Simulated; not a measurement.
# SY, a composed functional: a self-consistent calculation at fixed positions

Program: an electronic-structure code (development build), plane waves with its own PAW datasets. The cell is a known structure type with other elements put in, at an estimated volume. It was generated, and needn't be a real material.

## Input

Lengths are in Å, energies in eV and positions fractional. Keys for the starting density, mixing and convergence are left out.

```yaml
crystal:
  lattice:
    - [0.0, 2.793798, 2.793798]
    - [2.793798, 0.0, 2.793798]
    - [2.793798, 2.793798, 0.0]
  atoms:
    - { symbol: S, position: [0.5, 0.5, 0.5] }
    - { symbol: "Y", position: [0.0, 0.0, 0.0] }
kpoints:
  mp_grid: { grid: [6, 6, 6], shift: [0.0, 0.0, 0.0] }
magnetization:
  spin_polarized: false
scf:
  occupations: { method: fermi_dirac }
  lower_state_search: "off"
hamiltonian:
  pseudopotentials: { kind: paw }
  xc: { exchange: pbe, correlation: lyp }
basis:
  ecutwfc: 420
```

## Result

- Free energy: -4754.7087 eV per cell, -2377.3543 eV per atom (its zero depends on the PAW datasets)
- Energy extrapolated to zero smearing: -4754.6989 eV per cell
- Valence electrons: 17
- k-points at the start of the run: 16
- Spin: not polarised

Electrons near each atom are the smooth valence density's integral over a sphere (radii in Å: S 1.32, Y 1.40). The spheres may overlap, only waves up to 11 Å⁻¹ are summed, and the values aren't ionic charges.

| Atom | Electrons |
|---|---|
| S 1 | 5.52 |
| Y 2 | 8.94 |

Long-wave Fourier components of the smooth valence density, as its integral over the cell times exp(-iG·r), in electrons:

| h k l | d, Å | Re | Im |
|---|---|---|---|
| 0 0 1 | 3.226 | 2.67 | 0.00 |
| 0 1 0 | 3.226 | 2.67 | 0.00 |
| 1 0 0 | 3.226 | 2.67 | 0.00 |
| 1 1 1 | 3.226 | 2.67 | 0.00 |
| 0 1 1 | 2.794 | 7.18 | 0.00 |
| 1 0 1 | 2.794 | 7.18 | 0.00 |
| 1 1 0 | 2.794 | 7.18 | 0.00 |
| 1 2 1 | 1.976 | 3.53 | 0.00 |
| 2 1 1 | 1.976 | 3.53 | 0.00 |
| 0 1 -1 | 1.976 | 3.53 | 0.00 |
| 1 0 -1 | 1.976 | 3.53 | 0.00 |
| 1 1 2 | 1.976 | 3.53 | 0.00 |
| 1 -1 0 | 1.976 | 3.53 | 0.00 |
| 1 1 -1 | 1.685 | 1.67 | 0.00 |

This state isn't known to be the ground state.
